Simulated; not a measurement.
# Sn2Ti2Co2, a composed functional: a self-consistent calculation at fixed positions

Program: an electronic-structure code (development build), plane waves with its own PAW datasets. The cell is strained, with displaced atoms. It was generated, and needn't be a real material.

## Input

Lengths are in Å, energies in eV and positions fractional. Keys for the starting density, mixing and convergence are left out.

```yaml
crystal:
  lattice:
    - [-3.087467, 0.042902, 2.960194]
    - [3.144503, -0.000191, 3.017229]
    - [-0.043092, 5.977897, 0.042711]
  atoms:
    - { symbol: Sn, position: [0.993885, 0.995715, 0.501433] }
    - { symbol: Sn, position: [0.488718, 0.497854, 0.993651] }
    - { symbol: Ti, position: [0.986614, 0.507262, 0.243099] }
    - { symbol: Ti, position: [0.488034, 0.992291, 0.7574] }
    - { symbol: Co, position: [0.010232, 0.997066, 0.99013] }
    - { symbol: Co, position: [0.488103, 0.501297, 0.509552] }
kpoints:
  mp_grid: { grid: [4, 4, 3], shift: [0.5, 0.0, 0.0] }
magnetization:
  spin_polarized: false
scf:
  occupations: { method: fermi_dirac }
  lower_state_search: "off"
hamiltonian:
  pseudopotentials: { kind: paw }
  xc: { exchange: r2scan, correlation: pbe }
basis:
  ecutwfc: 500
```

## Result

- Free energy: -27343.8851 eV per cell, -4557.3142 eV per atom (its zero depends on the PAW datasets)
- Energy extrapolated to zero smearing: -27343.7916 eV per cell
- Valence electrons: 86
- k-points at the start of the run: 24
- Spin: not polarised

Electrons near each atom are the smooth valence density's integral over a sphere (radii in Å: Sn 1.40, Ti 1.40, Co 1.39). The spheres may overlap, only waves up to 11 Å⁻¹ are summed, and the values aren't ionic charges.

| Atom | Electrons |
|---|---|
| Sn 1 | 12.48 |
| Sn 2 | 12.54 |
| Ti 3 | 11.05 |
| Ti 4 | 11.17 |
| Co 5 | 16.57 |
| Co 6 | 16.50 |

Long-wave Fourier components of the smooth valence density, as its integral over the cell times exp(-iG·r), in electrons:

| h k l | d, Å | Re | Im |
|---|---|---|---|
| 0 0 1 | 5.977 | 0.92 | 2.50 |
| 0 1 0 | 4.354 | 0.01 | 1.41 |
| 1 0 0 | 4.273 | 0.01 | -2.29 |
| 0 1 1 | 3.520 | 8.59 | 15.8 |
| 0 1 -1 | 3.518 | 8.66 | -16.1 |
| 1 0 1 | 3.510 | 9.98 | -17.3 |
| 1 0 -1 | 3.443 | 7.18 | 15.3 |
| 1 -1 0 | 3.115 | 27.5 | -0.61 |
| 0 0 2 | 2.989 | 26.8 | 0.60 |
| 1 1 0 | 2.988 | 26.9 | 0.28 |
| 1 -1 1 | 2.779 | -1.34 | 0.08 |
| 1 -1 -1 | 2.747 | 0.09 | -3.47 |
| 1 1 1 | 2.688 | -0.04 | 0.60 |
| 1 1 -1 | 2.657 | -1.12 | -3.08 |

This state isn't known to be the ground state.
